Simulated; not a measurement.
# Cr2Mn2F10, PBE: a self-consistent calculation at fixed positions

Program: an electronic-structure code (development build), plane waves with its own PAW datasets. The cell is a slab in vacuum. It was generated, and needn't be a real material.

## Input

Lengths are in Å, energies in eV and positions fractional. Keys for the starting density, mixing and convergence are left out.

```yaml
crystal:
  lattice:
    - [6.987047, 0.0, 0.0]
    - [1.583237, 5.070446, 0.0]
    - [0.0, 0.0, 21.15511981]
  atoms:
    - { symbol: Cr, position: [0.057497, 0.10474, 0.47686768], spin: 3.0 }
    - { symbol: Cr, position: [0.55942, 0.105493, 0.47959649], spin: 3.0 }
    - { symbol: Mn, position: [0.919427, 0.718162, 0.59487847], spin: 4.5 }
    - { symbol: Mn, position: [0.417407, 0.720975, 0.59820601], spin: -4.5 }
    - { symbol: F, position: [0.836412, 0.029367, 0.49645075] }
    - { symbol: F, position: [0.301311, 0.172354, 0.46143131] }
    - { symbol: F, position: [0.174866, 0.900203, 0.55256074] }
    - { symbol: F, position: [0.596255, 0.866002, 0.54233191] }
    - { symbol: F, position: [0.993597, 0.287719, 0.40179399] }
    - { symbol: F, position: [0.55444, 0.348502, 0.4150584] }
    - { symbol: F, position: [0.984552, 0.444399, 0.52883741] }
    - { symbol: F, position: [0.655168, 0.837116, 0.4139982] }
    - { symbol: F, position: [0.16219, 0.755567, 0.43245598] }
    - { symbol: F, position: [0.510579, 0.367426, 0.54575162] }
kpoints:
  mp_grid: { grid: [3, 4, 1], shift: [0.0, 0.5, 0.0] }
magnetization:
  spin_polarized: true
scf:
  occupations: { method: fermi_dirac }
hamiltonian:
  pseudopotentials: { kind: paw }
  xc: pbe
efield:
  axis: 3
  dipole_correction: true
basis:
  ecutwfc: 420
```

## Result

- Free energy: -22634.1587 eV per cell, -1616.7256 eV per atom (its zero depends on the PAW datasets)
- Energy extrapolated to zero smearing: -22633.9919 eV per cell
- Valence electrons: 128
- k-points at the start of the run: 6
- Spin: collinear
- Total spin moment of the cell: about 4.8 μB

Electrons near each atom are the smooth valence density's integral over a sphere (radii in Å: Cr 1.40, Mn 1.40, F 0.96). The spheres may overlap, only waves up to 11 Å⁻¹ are summed, and the values aren't ionic charges. The spin moments are the program's own, from other spheres that don't overlap.

| Atom | Electrons | Spin moment, μB |
|---|---|---|
| Cr 1 | 14.40 | 1.83 |
| Cr 2 | 14.77 | 1.72 |
| Mn 3 | 13.72 | 3.99 |
| Mn 4 | 14.02 | -3.87 |
| F 5 | 6.82 | 0.03 |
| F 6 | 6.78 | 0.03 |
| F 7 | 6.74 | -0.03 |
| F 8 | 6.78 | -0.01 |
| F 9 | 6.58 | -0.01 |
| F 10 | 6.58 | -0.02 |
| F 11 | 6.70 | 0.09 |
| F 12 | 6.55 | -0.06 |
| F 13 | 6.56 | -0.05 |
| F 14 | 6.71 | -0.04 |

Long-wave Fourier components of the smooth valence density, as its integral over the cell times exp(-iG·r), in electrons:

| h k l | d, Å | Re | Im |
|---|---|---|---|
| 0 0 1 | 21.155 | -116 | 4.33 |
| 0 0 2 | 10.578 | 85.4 | -5.97 |
| 0 0 3 | 7.052 | -45.9 | 3.99 |
| 1 0 0 | 6.670 | -0.86 | 0.69 |
| 1 0 1 | 6.361 | 1.86 | -1.70 |
| 1 0 -1 | 6.361 | -0.55 | 0.75 |
| 1 0 2 | 5.642 | -1.48 | 1.90 |
| 1 0 -2 | 5.642 | 1.44 | -1.90 |
| 0 0 4 | 5.289 | 9.98 | 0.53 |
| 0 1 0 | 5.070 | 20.0 | 5.99 |
| 0 1 1 | 4.931 | -39.5 | -6.78 |
| 0 1 -1 | 4.931 | -1.76 | 2.42 |
| 1 0 3 | 4.846 | -0.79 | -1.51 |
| 1 0 -3 | 4.846 | -1.26 | 2.11 |

This state isn't known to be the ground state.
